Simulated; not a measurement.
# V2Cl2O2, PBE +U: a self-consistent calculation at fixed positions

Program: an electronic-structure code (development build), plane waves with its own PAW datasets. The cell is strained, with displaced atoms. It was generated, and needn't be a real material.

## Input

Lengths are in Å, energies in eV and positions fractional. Keys for the starting density, mixing and convergence are left out.

```yaml
crystal:
  lattice:
    - [3.74086, 0.010916, -0.025321]
    - [0.00953, 3.262715, -0.01058]
    - [-0.052987, -0.025361, 7.836318]
  atoms:
    - { symbol: V, position: [0.015173, 0.502502, 0.134585] }
    - { symbol: V, position: [0.483257, 0.011027, 0.902905] }
    - { symbol: Cl, position: [0.01756, 0.007256, 0.348803] }
    - { symbol: Cl, position: [0.44678, 0.479157, 0.676527] }
    - { symbol: O, position: [0.016504, 0.982059, 0.956403] }
    - { symbol: O, position: [0.526961, 0.493908, 0.042425] }
kpoints:
  mp_grid: { grid: [5, 6, 3], shift: [0.0, 0.0, 0.0] }
magnetization:
  spin_polarized: true
scf:
  occupations: { method: fermi_dirac, width: 0.0157 }
hamiltonian:
  pseudopotentials: { kind: paw }
  xc: pbe
  hubbard:
    projectors: all-electron-ortho-atomic
    sites: [{ species: V, l: d, u_eff: 4.85 }]
basis:
  ecutwfc: 420
```

## Result

- Free energy: -9118.2806 eV per cell, -1519.7134 eV per atom (its zero depends on the PAW datasets)
- Energy extrapolated to zero smearing: -9118.2806 eV per cell
- Valence electrons: 52
- k-points at the start of the run: 46
- Spin: collinear
- Total spin moment of the cell: about 4.0 μB

Electrons near each atom are the smooth valence density's integral over a sphere (radii in Å: V 1.40, Cl 1.28, O 0.95). The spheres may overlap, only waves up to 11 Å⁻¹ are summed, and the values aren't ionic charges. The spin moments are the program's own, from other spheres that don't overlap.

| Atom | Electrons | Spin moment, μB |
|---|---|---|
| V 1 | 12.40 | 1.57 |
| V 2 | 12.98 | 1.41 |
| Cl 3 | 6.31 | -0.01 |
| Cl 4 | 6.30 | -0.01 |
| O 5 | 5.83 | -0.02 |
| O 6 | 5.85 | -0.02 |

Long-wave Fourier components of the smooth valence density, as its integral over the cell times exp(-iG·r), in electrons:

| h k l | d, Å | Re | Im |
|---|---|---|---|
| 0 0 1 | 7.836 | 22.2 | -1.44 |
| 0 0 2 | 3.918 | 6.56 | 0.21 |
| 1 0 0 | 3.741 | 0.26 | -3.53 |
| 1 0 -1 | 3.393 | -3.08 | 15.8 |
| 1 0 1 | 3.358 | -0.85 | -16.0 |
| 0 1 0 | 3.263 | 0.00 | -0.82 |
| 0 1 -1 | 3.019 | 0.23 | -6.85 |
| 0 1 1 | 3.005 | 1.30 | 7.32 |
| 1 0 -2 | 2.724 | -3.04 | 6.24 |
| 1 0 2 | 2.687 | -2.66 | -4.68 |
| 0 0 3 | 2.612 | 3.13 | 1.72 |
| 0 1 -2 | 2.515 | 3.85 | -22.0 |
| 0 1 2 | 2.499 | 4.05 | 22.5 |
| 1 1 0 | 2.466 | -1.63 | 0.77 |

This state isn't known to be the ground state.
